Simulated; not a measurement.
# SnHfPd, LDA with spin-orbit coupling: a self-consistent calculation at fixed positions

Program: an electronic-structure code (development build), plane waves with its own PAW datasets. The cell is strained, with displaced atoms. It was generated, and needn't be a real material.

## Input

Lengths are in Å, energies in eV and positions fractional. Keys for the starting density, mixing and convergence are left out.

```yaml
crystal:
  lattice:
    - [0.100326, 3.018552, 3.168084]
    - [3.182548, -0.045234, 3.313643]
    - [3.135952, 3.117516, 0.001362]
  atoms:
    - { symbol: Sn, position: [0.537336, 0.508689, 0.465482] }
    - { symbol: Hf, position: [0.025088, 0.963008, 0.034186] }
    - { symbol: Pd, position: [0.279864, 0.306848, 0.224934], spin: 1, spin_axis: [0.70919, 0.70502, 0.00031] }
kpoints:
  mp_grid: { grid: [5, 5, 5], shift: [0.0, 0.0, 0.0] }
magnetization:
  noncollinear: true
  spin_orbit: true
scf:
  occupations: { method: fermi_dirac }
hamiltonian:
  pseudopotentials: { kind: paw_fr }
  xc: lda
basis:
  ecutwfc: 420
```

## Result

- Free energy: -28224.4159 eV per cell, -9408.1386 eV per atom (its zero depends on the PAW datasets)
- Energy extrapolated to zero smearing: -28224.4117 eV per cell
- Valence electrons: 58
- k-points at the start of the run: 125
- Spin: spinor wavefunctions, with every site's spin moment under 0.01 μB

Electrons near each atom are the smooth valence density's integral over a sphere (radii in Å: Sn 1.40, Hf 1.40, Pd 1.40). The spheres may overlap, only waves up to 11 Å⁻¹ are summed, and the values aren't ionic charges.

| Atom | Electrons |
|---|---|
| Sn 1 | 12.55 |
| Hf 2 | 24.06 |
| Pd 3 | 17.75 |

Long-wave Fourier components of the smooth valence density, as the integral over the cell of the density times exp(-iG·r), in electrons:

| h k l | d, Å | Re | Im |
|---|---|---|---|
| 0 1 0 | 3.717 | 4.69 | -7.53 |
| 1 1 1 | 3.651 | 14.8 | 10.3 |
| 0 0 1 | 3.650 | 11.8 | -19.4 |
| 1 0 0 | 3.500 | 7.36 | -13.6 |
| 1 1 0 | 3.235 | 16.0 | 5.29 |
| 0 1 1 | 3.106 | 14.3 | 4.04 |
| 1 0 1 | 3.088 | 12.9 | -6.22 |
| 1 2 1 | 2.295 | 26.6 | -5.49 |
| 0 1 -1 | 2.287 | 26.2 | 0.06 |
| 1 1 2 | 2.211 | 26.8 | -5.79 |
| 1 0 -1 | 2.190 | 26.5 | -4.60 |
| 2 1 1 | 2.184 | 25.3 | -10.2 |
| 1 -1 0 | 2.170 | 25.9 | -4.67 |
| 1 2 0 | 1.983 | 12.3 | 9.75 |

This state isn't known to be the ground state.
